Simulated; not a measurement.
# Au4Cr4S8, PBE: a self-consistent calculation at fixed positions

Program: an electronic-structure code (development build), plane waves with its own PAW datasets. The cell is strained, with displaced atoms. It was generated, and needn't be a real material.

## Input

Lengths are in Å, energies in eV and positions fractional. Keys for the starting density, mixing and convergence are left out.

```yaml
crystal:
  lattice:
    - [5.325394, 3.114629, 0.024736]
    - [-3.342811, 5.869941, -0.194154]
    - [0.228858, 3.815124, 6.855976]
  atoms:
    - { symbol: Au, position: [0.170598, 0.273679, 0.481641] }
    - { symbol: Au, position: [0.185343, 0.73167, 0.512613] }
    - { symbol: Au, position: [0.66357, 0.013363, 0.497972] }
    - { symbol: Au, position: [0.698896, 0.50829, 0.486741] }
    - { symbol: Cr, position: [0.172285, 0.270436, 0.978691] }
    - { symbol: Cr, position: [0.16927, 0.768936, 0.965255] }
    - { symbol: Cr, position: [0.622176, 0.960775, 0.00942] }
    - { symbol: Cr, position: [0.679323, 0.505543, 0.986959] }
    - { symbol: S, position: [0.022703, 0.117407, 0.830395] }
    - { symbol: S, position: [0.023462, 0.585053, 0.814503] }
    - { symbol: S, position: [0.554082, 0.855251, 0.772613] }
    - { symbol: S, position: [0.58533, 0.346562, 0.823699] }
    - { symbol: S, position: [0.237622, 0.435501, 0.167424] }
    - { symbol: S, position: [0.288366, 0.889962, 0.163926] }
    - { symbol: S, position: [0.740392, 0.131091, 0.196552] }
    - { symbol: S, position: [0.762206, 0.660453, 0.164136] }
kpoints:
  mp_grid: { grid: [3, 3, 3], shift: [0.5, 0.5, 0.0] }
magnetization:
  spin_polarized: false
scf:
  occupations: { method: fermi_dirac }
  lower_state_search: "off"
hamiltonian:
  pseudopotentials: { kind: paw }
  xc: pbe
basis:
  ecutwfc: 420
```

## Result

- Free energy: -73325.2139 eV per cell, -4582.8259 eV per atom (its zero depends on the PAW datasets)
- Energy extrapolated to zero smearing: -73324.9375 eV per cell
- Valence electrons: 180
- k-points at the start of the run: 14
- Spin: not polarised

Electrons near each atom are the smooth valence density's integral over a sphere (radii in Å: Au 1.40, Cr 1.40, S 1.32). The spheres may overlap, only waves up to 11 Å⁻¹ are summed, and the values aren't ionic charges.

| Atom | Electrons |
|---|---|
| Au 1 | 17.91 |
| Au 2 | 17.99 |
| Au 3 | 18.54 |
| Au 4 | 17.92 |
| Cr 5 | 13.55 |
| Cr 6 | 13.61 |
| Cr 7 | 13.95 |
| Cr 8 | 13.93 |
| S 9 | 5.52 |
| S 10 | 5.90 |
| S 11 | 6.22 |
| S 12 | 5.58 |
| S 13 | 5.63 |
| S 14 | 5.66 |
| S 15 | 5.66 |
| S 16 | 5.70 |

Long-wave Fourier components of the smooth valence density, as its integral over the cell times exp(-iG·r), in electrons:

| h k l | d, Å | Re | Im |
|---|---|---|---|
| 0 0 1 | 6.936 | -0.90 | 3.26 |
| 0 1 0 | 6.209 | -5.36 | 3.81 |
| 0 1 1 | 5.934 | 0.11 | 2.66 |
| 1 0 0 | 5.900 | -1.56 | 0.99 |
| 1 0 1 | 5.327 | 0.53 | 1.34 |
| 1 1 1 | 4.536 | -0.90 | -1.98 |
| 1 -1 0 | 4.521 | -9.75 | 4.57 |
| 1 1 0 | 4.069 | -10.0 | -3.19 |
| 1 0 -1 | 3.960 | -4.08 | -4.37 |
| 0 1 -1 | 3.921 | 4.67 | 3.69 |
| 1 -1 -1 | 3.903 | 1.57 | -1.17 |
| 0 1 2 | 3.716 | 3.11 | -3.84 |
| 1 -1 1 | 3.682 | 7.26 | -5.72 |
| 1 1 2 | 3.572 | -1.98 | -1.56 |

This state isn't known to be the ground state.
